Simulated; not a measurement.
# NNiPr2O5, PBE: a self-consistent calculation at fixed positions

Program: an electronic-structure code (development build), plane waves with its own PAW datasets. The cell is a known structure type with other elements put in, then strained and with its atoms displaced. It was generated, and needn't be a real material.

## Input

Lengths are in Å, energies in eV and positions fractional. Keys for the starting density, mixing and convergence are left out.

```yaml
crystal:
  lattice:
    - [0.148815, 5.564552, 0.033951]
    - [3.616055, 0.095704, 0.007322]
    - [1.871264, 2.796818, -5.345464]
  atoms:
    - { symbol: "N", position: [0.004357, 0.012966, 0.99174] }
    - { symbol: Ni, position: [0.502508, 0.511757, 0.99079] }
    - { symbol: Pr, position: [0.707568, 0.197908, 0.584383] }
    - { symbol: Pr, position: [0.301063, 0.799983, 0.410988] }
    - { symbol: O, position: [0.121287, 0.357766, 0.286789] }
    - { symbol: O, position: [0.60129, 0.348869, 0.289255] }
    - { symbol: O, position: [0.880811, 0.630682, 0.711001] }
    - { symbol: O, position: [0.396562, 0.644467, 0.711758] }
    - { symbol: O, position: [0.50464, 0.992002, 0.999941] }
kpoints:
  mp_grid: { grid: [4, 5, 4], shift: [0.0, 0.5, 0.0] }
magnetization:
  spin_polarized: false
scf:
  occupations: { method: fermi_dirac }
  lower_state_search: "off"
hamiltonian:
  pseudopotentials: { kind: paw }
  xc: pbe
basis:
  ecutwfc: 420
```

## Result

- Free energy: -22928.1339 eV per cell, -2547.5704 eV per atom (its zero depends on the PAW datasets)
- Energy extrapolated to zero smearing: -22927.8062 eV per cell
- Valence electrons: 79
- k-points at the start of the run: 42
- Spin: not polarised

Electrons near each atom are the smooth valence density's integral over a sphere (radii in Å: N 1.02, Ni 1.38, Pr 1.40, O 0.95). The spheres may overlap, only waves up to 11 Å⁻¹ are summed, and the values aren't ionic charges.

| Atom | Electrons |
|---|---|
| N 1 | 4.11 |
| Ni 2 | 18.69 |
| Pr 3 | 10.83 |
| Pr 4 | 10.82 |
| O 5 | 5.66 |
| O 6 | 5.69 |
| O 7 | 5.66 |
| O 8 | 5.69 |
| O 9 | 5.82 |

Long-wave Fourier components of the smooth valence density, as its integral over the cell times exp(-iG·r), in electrons:

| h k l | d, Å | Re | Im |
|---|---|---|---|
| 0 0 1 | 5.366 | 4.44 | 0.92 |
| 1 0 0 | 4.960 | -23.0 | 0.33 |
| 1 0 1 | 4.911 | -22.1 | -0.32 |
| 0 1 0 | 3.427 | -13.7 | 0.68 |
| 0 1 1 | 3.420 | -14.6 | 0.09 |
| 1 1 1 | 3.105 | 2.31 | -0.60 |
| 1 0 -1 | 3.025 | -5.31 | 0.44 |
| 1 0 2 | 2.992 | -5.80 | -0.99 |
| 1 -1 0 | 2.958 | 1.56 | 1.66 |
| 2 0 1 | 2.779 | 13.3 | -0.34 |
| 1 1 0 | 2.699 | 18.9 | -1.74 |
| 0 0 2 | 2.683 | 9.32 | 1.84 |
| 1 1 2 | 2.676 | 19.3 | 0.47 |
| 1 -1 -1 | 2.594 | 18.9 | 0.26 |

This state isn't known to be the ground state.
